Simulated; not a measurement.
# C2Ca2Se2O2, HSE06: a self-consistent calculation at fixed positions

Program: an electronic-structure code (development build), plane waves with its own PAW datasets. The cell is a known structure type with other elements put in, at an estimated volume. It was generated, and needn't be a real material.

## Input

Lengths are in Å, energies in eV and positions fractional. Keys for the starting density, mixing and convergence are left out.

```yaml
crystal:
  lattice:
    - [1.859929, 3.221491, 0.0]
    - [-1.859929, 3.221491, 0.0]
    - [0.0, 0.0, 11.252078]
  atoms:
    - { symbol: C, position: [0.0, 0.0, 0.44016] }
    - { symbol: C, position: [0.0, 0.0, 0.94016] }
    - { symbol: Ca, position: [0.33333, 0.33334, 0.70707] }
    - { symbol: Ca, position: [0.66667, 0.66666, 0.20707] }
    - { symbol: Se, position: [0.66667, 0.66666, 0.52821] }
    - { symbol: Se, position: [0.33333, 0.33334, 0.02821] }
    - { symbol: O, position: [0.0, 0.0, 0.2756] }
    - { symbol: O, position: [0.0, 0.0, 0.7756] }
kpoints:
  mp_grid: { grid: [4, 4, 1], shift: [0, 0, 0] }
magnetization:
  spin_polarized: false
scf:
  occupations: { method: fermi_dirac }
hamiltonian:
  pseudopotentials: { kind: paw }
  xc: hse06
basis:
  ecutwfc: 420
```

## Result

The hybrid ran on the mesh above. Its free energy and density were then corrected to a 6×6×2 mesh, by adding the change that a PBE run showed between the two meshes.

- Free energy: -16208.1507 eV per cell, -2026.0188 eV per atom (its zero depends on the PAW datasets)
- Valence electrons: 72
- k-points at the start of the run: 4
- Spin: not polarised

Electrons near each atom are the smooth valence density's integral over a sphere (radii in Å: C 1.06, Ca 1.40, Se 1.40, O 0.95). The spheres may overlap, only waves up to 11 Å⁻¹ are summed, and the values aren't ionic charges.

| Atom | Electrons |
|---|---|
| C 1 | 3.14 |
| C 2 | 3.14 |
| Ca 3 | 8.61 |
| Ca 4 | 8.61 |
| Se 5 | 15.04 |
| Se 6 | 15.04 |
| O 7 | 5.63 |
| O 8 | 5.63 |

Long-wave Fourier components of the smooth valence density, as its integral over the cell times exp(-iG·r), in electrons:

| h k l | d, Å | Re | Im |
|---|---|---|---|
| 0 0 2 | 5.626 | 6.78 | -10.1 |
| 0 1 0 | 3.221 | -3.27 | 0.00 |
| 1 0 0 | 3.221 | -3.27 | 0.00 |
| 1 1 0 | 3.221 | -3.27 | 0.00 |
| 0 1 1 | 3.097 | 6.25 | -16.2 |
| 0 1 -1 | 3.097 | -6.25 | -16.2 |
| 1 0 1 | 3.097 | 6.25 | -16.2 |
| 1 0 -1 | 3.097 | -6.25 | -16.2 |
| 1 1 1 | 3.097 | -6.25 | 16.2 |
| 1 1 -1 | 3.097 | 6.25 | 16.2 |
| 0 0 4 | 2.813 | 28.3 | -5.41 |
| 0 1 2 | 2.796 | -10.5 | 11.6 |
| 0 1 -2 | 2.796 | -10.5 | -11.6 |
| 1 0 2 | 2.796 | -10.5 | 11.6 |

This state isn't known to be the ground state.
